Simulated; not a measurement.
# IrScBa2O6, PBE +U with spin-orbit coupling: a self-consistent calculation at fixed positions

Program: an electronic-structure code (development build), plane waves with its own PAW datasets. The cell is a known structure type with other elements put in, at an estimated volume. It was generated, and needn't be a real material.

## Input

Lengths are in Å, energies in eV and positions fractional. Keys for the starting density, mixing and convergence are left out.

```yaml
crystal:
  lattice:
    - [0.0, 4.06576085, 4.06576085]
    - [4.06576085, 0.0, 4.06576085]
    - [4.06576085, 4.06576085, 0.0]
  atoms:
    - { symbol: Ir, position: [0.0, 0.0, 0.0] }
    - { symbol: Sc, position: [0.5, 0.5, 0.5] }
    - { symbol: Ba, position: [0.25, 0.25, 0.25] }
    - { symbol: Ba, position: [0.75, 0.75, 0.75] }
    - { symbol: O, position: [0.760713809, 0.239286191, 0.239286191] }
    - { symbol: O, position: [0.239286191, 0.760713809, 0.760713809] }
    - { symbol: O, position: [0.239286191, 0.760713809, 0.239286191] }
    - { symbol: O, position: [0.760713809, 0.239286191, 0.760713809] }
    - { symbol: O, position: [0.239286191, 0.239286191, 0.760713809] }
    - { symbol: O, position: [0.760713809, 0.760713809, 0.239286191] }
kpoints:
  mp_grid: { grid: [4, 4, 4], shift: [0.0, 0.0, 0.0] }
magnetization:
  noncollinear: true
  spin_orbit: true
scf:
  occupations: { method: fermi_dirac }
hamiltonian:
  pseudopotentials: { kind: paw_fr }
  xc: pbe
  hubbard:
    projectors: all-electron-ortho-atomic
    sites: [{ species: Ir, l: d, u_eff: 3.24 }]
basis:
  ecutwfc: 420
```

## Result

- Free energy: -29422.7303 eV per cell, -2942.2730 eV per atom (its zero depends on the PAW datasets)
- Energy extrapolated to zero smearing: -29422.7102 eV per cell
- Valence electrons: 84
- k-points at the start of the run: 8
- Spin: spinor wavefunctions, with every site's spin moment under 0.01 μB

Electrons near each atom are the smooth valence density's integral over a sphere (radii in Å: Ir 1.40, Sc 1.40, Ba 1.40, O 0.95). The spheres may overlap, only waves up to 11 Å⁻¹ are summed, and the values aren't ionic charges.

| Atom | Electrons |
|---|---|
| Ir 1 | 16.82 |
| Sc 2 | 9.99 |
| Ba 3 | 7.42 |
| Ba 4 | 7.42 |
| O 5 | 5.72 |
| O 6 | 5.72 |
| O 7 | 5.72 |
| O 8 | 5.72 |
| O 9 | 5.72 |
| O 10 | 5.72 |

Eigenvalues of the Hubbard occupation matrices (spin and orbital together):

- Ir 1 5d: 0.47 0.47 0.47 0.47 0.51 0.51 0.98 0.98 0.98 0.98

Long-wave Fourier components of the smooth valence density, as its integral over the cell times exp(-iG·r), in electrons:

| h k l | d, Å | Re | Im |
|---|---|---|---|
| 0 0 1 | 4.695 | 6.96 | 0.00 |
| 0 1 0 | 4.695 | 6.96 | 0.00 |
| 1 0 0 | 4.695 | 6.96 | 0.00 |
| 1 1 1 | 4.695 | 6.96 | 0.00 |
| 0 1 1 | 4.066 | 19.7 | 0.00 |
| 1 0 1 | 4.066 | 19.7 | 0.00 |
| 1 1 0 | 4.066 | 19.7 | 0.00 |
| 0 1 -1 | 2.875 | 13.0 | 0.00 |
| 1 0 -1 | 2.875 | 13.0 | 0.00 |
| 1 1 2 | 2.875 | 13.0 | 0.00 |
| 1 2 1 | 2.875 | 13.0 | 0.00 |
| 1 -1 0 | 2.875 | 13.0 | 0.00 |
| 2 1 1 | 2.875 | 13.0 | 0.00 |
| 0 1 2 | 2.452 | 2.06 | 0.00 |

This state isn't known to be the ground state.
